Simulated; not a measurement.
# K2NaF6Mo, PBE: a self-consistent calculation at fixed positions

Program: an electronic-structure code (development build), plane waves with its own PAW datasets. The cell is strained, with displaced atoms. It was generated, and needn't be a real material.

## Input

Lengths are in Å, energies in eV and positions fractional. Keys for the starting density, mixing and convergence are left out.

```yaml
crystal:
  lattice:
    - [-0.075072, 4.065787, 4.375918]
    - [4.018545, 0.067269, 4.233578]
    - [4.159679, 4.064581, -0.073866]
  atoms:
    - { symbol: K, position: [0.232345, 0.271525, 0.263654] }
    - { symbol: K, position: [0.762459, 0.751673, 0.75796] }
    - { symbol: Na, position: [0.496506, 0.498621, 0.517228] }
    - { symbol: F, position: [0.729792, 0.276829, 0.243185] }
    - { symbol: F, position: [0.256263, 0.754424, 0.237921] }
    - { symbol: F, position: [0.23527, 0.753953, 0.758933] }
    - { symbol: F, position: [0.741882, 0.232051, 0.761293] }
    - { symbol: F, position: [0.239263, 0.23068, 0.767801] }
    - { symbol: F, position: [0.730323, 0.778416, 0.251903] }
    - { symbol: Mo, position: [0.031745, 0.959505, 0.99437] }
kpoints:
  mp_grid: { grid: [4, 4, 4], shift: [0.0, 0.0, 0.5] }
magnetization:
  spin_polarized: false
scf:
  occupations: { method: fermi_dirac }
  lower_state_search: "off"
hamiltonian:
  pseudopotentials: { kind: paw }
  xc: pbe
basis:
  ecutwfc: 420
```

## Result

- Free energy: -14375.0546 eV per cell, -1437.5055 eV per atom (its zero depends on the PAW datasets)
- Energy extrapolated to zero smearing: -14374.8632 eV per cell
- Valence electrons: 83
- k-points at the start of the run: 32
- Spin: not polarised

Electrons near each atom are the smooth valence density's integral over a sphere (radii in Å: K 1.40, Na 1.40, F 0.96, Mo 1.40). The spheres may overlap, only waves up to 11 Å⁻¹ are summed, and the values aren't ionic charges.

| Atom | Electrons |
|---|---|
| K 1 | 7.83 |
| K 2 | 7.83 |
| Na 3 | 8.98 |
| F 4 | 6.69 |
| F 5 | 6.77 |
| F 6 | 6.82 |
| F 7 | 6.73 |
| F 8 | 6.71 |
| F 9 | 6.70 |
| Mo 10 | 13.14 |

Long-wave Fourier components of the smooth valence density, as the integral over the cell of the density times exp(-iG·r), in electrons:

| h k l | d, Å | Re | Im |
|---|---|---|---|
| 0 0 1 | 4.883 | 4.98 | 1.10 |
| 1 0 0 | 4.881 | 2.84 | -2.13 |
| 1 1 1 | 4.776 | 2.97 | 1.51 |
| 0 1 0 | 4.672 | 3.48 | 2.54 |
| 1 1 0 | 4.337 | 17.2 | 1.47 |
| 0 1 1 | 4.122 | 16.8 | 4.61 |
| 1 0 1 | 4.031 | 16.7 | 0.02 |
| 1 0 -1 | 3.067 | 13.5 | -3.13 |
| 2 1 1 | 2.978 | 13.3 | -2.75 |
| 0 1 -1 | 2.928 | 13.0 | 0.58 |
| 1 2 1 | 2.914 | 12.5 | 2.39 |
| 1 1 2 | 2.906 | 12.7 | -3.35 |
| 1 -1 0 | 2.858 | 11.9 | -2.81 |
| 2 1 0 | 2.631 | -3.00 | -1.42 |

This state isn't known to be the ground state.
